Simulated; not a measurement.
# Si2Cr2Ta, HSE06: a self-consistent calculation at fixed positions

Program: an electronic-structure code (development build), plane waves with its own PAW datasets. The cell is a known structure type with other elements put in, at an estimated volume. It was generated, and needn't be a real material.

## Input

Lengths are in Å, energies in eV and positions fractional. Keys for the starting density, mixing and convergence are left out.

```yaml
crystal:
  lattice:
    - [0.0, 3.826718, 0.0]
    - [3.826718, 0.0, 0.0]
    - [1.913359, 1.913359, -5.13766]
  atoms:
    - { symbol: Si, position: [0.38631, 0.38631, 0.22738] }
    - { symbol: Si, position: [0.61369, 0.61369, 0.77262] }
    - { symbol: Cr, position: [0.75, 0.25, 0.5] }
    - { symbol: Cr, position: [0.25, 0.75, 0.5] }
    - { symbol: Ta, position: [0.0, 0.0, 0.0] }
kpoints:
  mp_grid: { grid: [3, 3, 2], shift: [0, 0, 0] }
magnetization:
  spin_polarized: false
scf:
  occupations: { method: fermi_dirac }
hamiltonian:
  pseudopotentials: { kind: paw }
  xc: hse06
basis:
  ecutwfc: 420
```

## Result

The hybrid ran on the mesh above. Its free energy and density were then corrected to a 5×5×4 mesh, by adding the change that a PBE run showed between the two meshes.

- Free energy: -17956.3690 eV per cell, -3591.2738 eV per atom (its zero depends on the PAW datasets)
- Valence electrons: 49
- k-points at the start of the run: 8
- Spin: not polarised

Electrons near each atom are the smooth valence density's integral over a sphere (radii in Å: Si 1.40, Cr 1.40, Ta 1.40). The spheres may overlap, only waves up to 11 Å⁻¹ are summed, and the values aren't ionic charges.

| Atom | Electrons |
|---|---|
| Si 1 | 3.93 |
| Si 2 | 3.93 |
| Cr 3 | 13.75 |
| Cr 4 | 13.75 |
| Ta 5 | 10.75 |

Long-wave Fourier components of the smooth valence density, as its integral over the cell times exp(-iG·r), in electrons:

| h k l | d, Å | Re | Im |
|---|---|---|---|
| 0 0 1 | 5.138 | -13.5 | 0.00 |
| 0 1 0 | 3.586 | 5.27 | 0.00 |
| 0 1 1 | 3.586 | 5.26 | 0.00 |
| 1 0 0 | 3.586 | 5.27 | 0.00 |
| 1 0 1 | 3.586 | 5.26 | 0.00 |
| 1 1 1 | 2.706 | -10.2 | 0.00 |
| 1 -1 0 | 2.706 | -10.2 | 0.00 |
| 0 0 2 | 2.569 | 20.6 | 0.00 |
| 0 1 2 | 2.552 | 5.81 | 0.00 |
| 0 1 -1 | 2.552 | 5.83 | 0.00 |
| 1 0 2 | 2.552 | 5.81 | 0.00 |
| 1 0 -1 | 2.552 | 5.83 | 0.00 |
| 1 1 0 | 2.394 | 20.4 | 0.00 |
| 1 1 2 | 2.394 | 20.4 | 0.00 |

This state isn't known to be the ground state.
